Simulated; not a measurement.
# N2Cd, PBE: a self-consistent calculation at fixed positions

Program: an electronic-structure code (development build), plane waves with its own PAW datasets. The cell is a crystal's, with a point defect. It was generated, and needn't be a real material.

## Input

Lengths are in Å, energies in eV and positions fractional. Keys for the starting density, mixing and convergence are left out.

```yaml
crystal:
  lattice:
    - [2.116935, 3.606191, -0.007509]
    - [-2.100913, 3.59694, -9.5e-05]
    - [-0.011952, -0.007077, 6.75776]
  atoms:
    - { symbol: "N", position: [0.355882, 0.271356, 0.414132] }
    - { symbol: "N", position: [0.658111, 0.618395, 0.861789] }
    - { symbol: Cd, position: [0.359313, 0.321889, 0.968531] }
kpoints:
  mp_grid: { grid: [5, 5, 3], shift: [0.5, 0.0, 0.0] }
magnetization:
  spin_polarized: false
scf:
  occupations: { method: fermi_dirac }
  lower_state_search: "off"
hamiltonian:
  pseudopotentials: { kind: paw }
  xc: pbe
basis:
  ecutwfc: 420
```

## Result

- Free energy: -9011.1246 eV per cell, -3003.7082 eV per atom (its zero depends on the PAW datasets)
- Energy extrapolated to zero smearing: -9010.9429 eV per cell
- Valence electrons: 30
- k-points at the start of the run: 38
- Spin: not polarised

Electrons near each atom are the smooth valence density's integral over a sphere (radii in Å: N 1.02, Cd 1.40). The spheres may overlap, only waves up to 11 Å⁻¹ are summed, and the values aren't ionic charges.

| Atom | Electrons |
|---|---|
| N 1 | 4.03 |
| N 2 | 4.27 |
| Cd 3 | 18.46 |

Long-wave Fourier components of the smooth valence density, as its integral over the cell times exp(-iG·r), in electrons:

| h k l | d, Å | Re | Im |
|---|---|---|---|
| 0 0 1 | 6.758 | 16.8 | 4.79 |
| 1 0 0 | 3.647 | -13.8 | -11.3 |
| 0 1 0 | 3.633 | -9.80 | -14.5 |
| 1 1 0 | 3.602 | -9.38 | 12.4 |
| 0 0 2 | 3.379 | 14.3 | 12.2 |
| 1 0 -1 | 3.215 | -6.75 | -4.39 |
| 1 0 1 | 3.204 | -9.62 | -8.57 |
| 0 1 1 | 3.202 | -8.30 | -10.9 |
| 0 1 -1 | 3.197 | -6.24 | -5.10 |
| 1 1 -1 | 3.181 | -5.43 | 8.56 |
| 1 1 1 | 3.176 | -2.79 | 7.78 |
| 1 0 -2 | 2.484 | -10.4 | -3.95 |
| 0 1 2 | 2.477 | -0.10 | -15.3 |
| 1 0 2 | 2.474 | -4.32 | -15.2 |

This state isn't known to be the ground state.
